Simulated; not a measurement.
# Ir2Mn6N, a composed functional: a self-consistent calculation at fixed positions

Program: an electronic-structure code (development build), plane waves with its own PAW datasets. The cell is a crystal's, with a point defect. It was generated, and needn't be a real material.

## Input

Lengths are in Å, energies in eV and positions fractional. Keys for the starting density, mixing and convergence are left out.

```yaml
crystal:
  lattice:
    - [3.9276, -0.036498, -3.889821]
    - [-0.02742, 3.910597, 0.009078]
    - [3.909264, -0.018342, 3.871484]
  atoms:
    - { symbol: Ir, position: [0.994713, 0.998705, 0.981239] }
    - { symbol: Ir, position: [0.497275, 0.010721, 0.483345] }
    - { symbol: Mn, position: [0.195123, 0.506235, 0.767609] }
    - { symbol: Mn, position: [0.710961, 0.532167, 0.274778] }
    - { symbol: Mn, position: [0.973138, 0.051544, 0.4648] }
    - { symbol: Mn, position: [0.507125, 0.028623, 0.990732] }
    - { symbol: Mn, position: [0.24203, 0.427654, 0.254676] }
    - { symbol: Mn, position: [0.692521, 0.454409, 0.739655] }
    - { symbol: "N", position: [0.97356, 0.476791, 0.474952] }
kpoints:
  mp_grid: { grid: [3, 5, 3], shift: [0.5, 0.5, 0.5] }
magnetization:
  spin_polarized: false
scf:
  occupations: { method: fermi_dirac }
  lower_state_search: "off"
hamiltonian:
  pseudopotentials: { kind: paw }
  xc:
    exchange: { pbe: { weight: 1.0, kappa: 0.919, mu: 0.2288 } }
    correlation: { pbe: { weight: 1.0, beta: 0.0583 } }
basis:
  ecutwfc: 420
```

## Result

- Free energy: -47729.7761 eV per cell, -5303.3085 eV per atom (its zero depends on the PAW datasets)
- Energy extrapolated to zero smearing: -47729.5374 eV per cell
- Valence electrons: 129
- k-points at the start of the run: 23
- Spin: not polarised

Electrons near each atom are the smooth valence density's integral over a sphere (radii in Å: Ir 1.40, Mn 1.40, N 1.02). The spheres may overlap, only waves up to 11 Å⁻¹ are summed, and the values aren't ionic charges.

| Atom | Electrons |
|---|---|
| Ir 1 | 15.87 |
| Ir 2 | 15.98 |
| Mn 3 | 14.66 |
| Mn 4 | 15.05 |
| Mn 5 | 15.52 |
| Mn 6 | 14.51 |
| Mn 7 | 14.91 |
| Mn 8 | 14.71 |
| N 9 | 5.30 |

Long-wave Fourier components of the smooth valence density, as its integral over the cell times exp(-iG·r), in electrons:

| h k l | d, Å | Re | Im |
|---|---|---|---|
| 1 0 0 | 5.527 | 1.34 | 3.33 |
| 0 0 1 | 5.502 | -5.84 | -2.59 |
| 1 0 1 | 3.918 | -1.62 | -3.96 |
| 0 1 0 | 3.910 | -2.05 | -13.1 |
| 1 0 -1 | 3.881 | -1.65 | -5.76 |
| 1 -1 0 | 3.212 | 1.12 | 2.43 |
| 0 1 -1 | 3.197 | 6.18 | 4.66 |
| 0 1 1 | 3.177 | 4.60 | 0.92 |
| 1 1 0 | 3.173 | -4.57 | 0.97 |
| 1 -1 1 | 2.787 | 3.71 | -13.2 |
| 2 0 0 | 2.764 | 6.71 | -14.2 |
| 1 -1 -1 | 2.761 | -0.39 | 8.93 |
| 0 0 2 | 2.751 | 0.70 | 14.9 |
| 1 1 1 | 2.749 | -2.06 | 14.5 |

This state isn't known to be the ground state.
